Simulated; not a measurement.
# Si2Pt2Th, r2SCAN: a self-consistent calculation at fixed positions

Program: an electronic-structure code (development build), plane waves with its own PAW datasets. The cell matches entry 1538199 of the Crystallography Open Database, at 1.046 times its volume per atom.

## Input

Lengths are in Å, energies in eV and positions fractional. Keys for the starting density, mixing and convergence are left out.

```yaml
crystal:
  lattice:
    - [0.0, 4.318863, 0.0]
    - [4.318863, 0.0, 0.0]
    - [2.159432, 2.159432, -4.96551]
  atoms:
    - { symbol: Si, position: [0.375, 0.375, 0.25] }
    - { symbol: Si, position: [0.625, 0.625, 0.75] }
    - { symbol: Pt, position: [0.75, 0.25, 0.5] }
    - { symbol: Pt, position: [0.25, 0.75, 0.5] }
    - { symbol: Th, position: [0.0, 0.0, 0.0] }
kpoints:
  mp_grid: { grid: [5, 5, 4], shift: [0.0, 0.0, 0.0] }
magnetization:
  spin_polarized: false
scf:
  occupations: { method: fermi_dirac }
  lower_state_search: "off"
hamiltonian:
  pseudopotentials: { kind: paw }
  xc: r2scan
basis:
  ecutwfc: 500
```

## Result

- Free energy: -39601.6310 eV per cell, -7920.3262 eV per atom (its zero depends on the PAW datasets)
- Energy extrapolated to zero smearing: -39601.5938 eV per cell
- Valence electrons: 56
- k-points at the start of the run: 33
- Spin: not polarised

Electrons near each atom are the smooth valence density's integral over a sphere (radii in Å: Si 1.40, Pt 1.40, Th 1.40). The spheres may overlap, only waves up to 11 Å⁻¹ are summed, and the values aren't ionic charges.

| Atom | Electrons |
|---|---|
| Si 1 | 3.69 |
| Si 2 | 3.69 |
| Pt 3 | 17.23 |
| Pt 4 | 17.23 |
| Th 5 | 8.44 |

Long-wave Fourier components of the smooth valence density, as its integral over the cell times exp(-iG·r), in electrons:

| h k l | d, Å | Re | Im |
|---|---|---|---|
| 0 0 1 | 4.965 | -22.1 | 0.00 |
| 0 1 0 | 3.961 | 3.20 | 0.00 |
| 0 1 1 | 3.961 | 3.20 | 0.00 |
| 1 0 0 | 3.961 | 3.20 | 0.00 |
| 1 0 1 | 3.961 | 3.20 | 0.00 |
| 1 1 1 | 3.054 | -16.1 | 0.00 |
| 1 -1 0 | 3.054 | -16.1 | 0.00 |
| 0 1 2 | 2.627 | 3.62 | 0.00 |
| 0 1 -1 | 2.627 | 3.62 | 0.00 |
| 1 0 2 | 2.627 | 3.62 | 0.00 |
| 1 0 -1 | 2.627 | 3.62 | 0.00 |
| 1 1 0 | 2.601 | 21.4 | 0.00 |
| 1 1 2 | 2.601 | 21.4 | 0.00 |
| 1 -1 1 | 2.601 | 21.4 | 0.00 |

This state isn't known to be the ground state.
